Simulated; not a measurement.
# AuCa2Sb2, PBE: a self-consistent calculation at fixed positions

Program: an electronic-structure code (development build), plane waves with its own PAW datasets. The cell is a crystal's, with a point defect. It was generated, and needn't be a real material.

## Input

Lengths are in Å, energies in eV and positions fractional. Keys for the starting density, mixing and convergence are left out.

```yaml
crystal:
  lattice:
    - [2.304693, 4.008142, 0.021597]
    - [-2.222856, 3.960893, -0.004901]
    - [0.044809, 0.016301, 7.628016]
  atoms:
    - { symbol: Au, position: [0.347256, 0.344815, 0.262775] }
    - { symbol: Ca, position: [0.983251, 0.978902, 0.010285] }
    - { symbol: Ca, position: [0.989779, 0.997868, 0.528216] }
    - { symbol: Sb, position: [0.272021, 0.390018, 0.727389] }
    - { symbol: Sb, position: [0.609899, 0.747413, 0.24748] }
kpoints:
  mp_grid: { grid: [5, 5, 3], shift: [0.0, 0.0, 0.5] }
magnetization:
  spin_polarized: false
scf:
  occupations: { method: fermi_dirac, width: 0.1422 }
  lower_state_search: "off"
hamiltonian:
  pseudopotentials: { kind: paw }
  xc: pbe
basis:
  ecutwfc: 420
```

## Result

- Free energy: -29754.6163 eV per cell, -5950.9233 eV per atom (its zero depends on the PAW datasets)
- Energy extrapolated to zero smearing: -29754.5068 eV per cell
- Valence electrons: 69
- k-points at the start of the run: 38
- Spin: not polarised

Electrons near each atom are the smooth valence density's integral over a sphere (radii in Å: Au 1.40, Ca 1.40, Sb 1.40). The spheres may overlap, only waves up to 11 Å⁻¹ are summed, and the values aren't ionic charges.

| Atom | Electrons |
|---|---|
| Au 1 | 18.09 |
| Ca 2 | 8.44 |
| Ca 3 | 8.51 |
| Sb 4 | 13.17 |
| Sb 5 | 13.46 |

Long-wave Fourier components of the smooth valence density, as its integral over the cell times exp(-iG·r), in electrons:

| h k l | d, Å | Re | Im |
|---|---|---|---|
| 0 0 1 | 7.628 | -3.02 | -16.5 |
| 1 1 0 | 3.984 | -4.18 | 16.3 |
| 1 0 0 | 3.971 | -4.48 | -14.4 |
| 0 1 0 | 3.901 | -2.98 | -6.76 |
| 0 0 2 | 3.814 | -21.7 | -4.32 |
| 1 0 1 | 3.540 | 6.16 | 17.4 |
| 1 1 1 | 3.537 | -3.03 | 5.15 |
| 1 1 -1 | 3.525 | 4.86 | -7.80 |
| 1 0 -1 | 3.505 | -4.71 | -12.0 |
| 0 1 -1 | 3.485 | -3.72 | 2.11 |
| 0 1 1 | 3.462 | 7.06 | 3.27 |
| 1 0 2 | 2.768 | 23.1 | 9.20 |
| 1 1 2 | 2.760 | 23.4 | -10.3 |
| 1 1 -2 | 2.749 | 22.4 | -6.93 |

This state isn't known to be the ground state.
